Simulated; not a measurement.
# Ir2O4, r2SCAN: a self-consistent calculation at fixed positions

Program: an electronic-structure code (development build), plane waves with its own PAW datasets. The cell is disordered. It was generated, and needn't be a real material.

## Input

Lengths are in Å, energies in eV and positions fractional. Keys for the starting density, mixing and convergence are left out.

```yaml
crystal:
  lattice:
    - [3.346319, -0.156376, 0.03278]
    - [-0.8982, 4.830435, 0.25414]
    - [0.581778, 0.463359, 4.376367]
  atoms:
    - { symbol: Ir, position: [0.215661, 0.183127, 0.802846] }
    - { symbol: Ir, position: [0.682871, 0.873933, 0.441465] }
    - { symbol: O, position: [0.470923, 0.770291, 0.979116] }
    - { symbol: O, position: [0.384865, 0.31813, 0.265417] }
    - { symbol: O, position: [0.974575, 0.511797, 0.278987] }
    - { symbol: O, position: [0.956821, 0.666641, 0.870228] }
kpoints:
  mp_grid: { grid: [6, 4, 4], shift: [0.5, 0.5, 0.0] }
magnetization:
  spin_polarized: false
scf:
  occupations: { method: fermi_dirac, width: 0.0206 }
  lower_state_search: "off"
hamiltonian:
  pseudopotentials: { kind: paw }
  xc: r2scan
basis:
  ecutwfc: 500
```

## Result

- Free energy: -26149.9338 eV per cell, -4358.3223 eV per atom (its zero depends on the PAW datasets)
- Energy extrapolated to zero smearing: -26149.9278 eV per cell
- Valence electrons: 58
- k-points at the start of the run: 48
- Spin: not polarised

Electrons near each atom are the smooth valence density's integral over a sphere (radii in Å: Ir 1.40, O 0.95). The spheres may overlap, only waves up to 11 Å⁻¹ are summed, and the values aren't ionic charges.

| Atom | Electrons |
|---|---|
| Ir 1 | 15.40 |
| Ir 2 | 15.44 |
| O 3 | 5.40 |
| O 4 | 5.36 |
| O 5 | 5.32 |
| O 6 | 5.36 |

Long-wave Fourier components of the smooth valence density, as the integral over the cell of the density times exp(-iG·r), in electrons:

| h k l | d, Å | Re | Im |
|---|---|---|---|
| 0 1 0 | 4.724 | 5.55 | 2.58 |
| 0 0 1 | 4.337 | -0.75 | 1.83 |
| 0 1 1 | 3.498 | -0.74 | 3.32 |
| 1 0 0 | 3.214 | -1.05 | -2.45 |
| 1 -1 0 | 3.033 | 10.6 | 4.36 |
| 0 1 -1 | 2.959 | -9.20 | -8.15 |
| 1 0 1 | 2.824 | 11.2 | -6.00 |
| 1 -1 1 | 2.552 | 2.54 | -0.47 |
| 1 -1 -1 | 2.424 | -5.42 | -11.4 |
| 1 1 0 | 2.394 | -20.1 | 0.15 |
| 1 0 -1 | 2.394 | -5.23 | -12.7 |
| 0 2 0 | 2.362 | -8.96 | 1.82 |
| 1 1 1 | 2.313 | 10.3 | -6.30 |
| 0 2 1 | 2.236 | 5.33 | -16.4 |

This state isn't known to be the ground state.
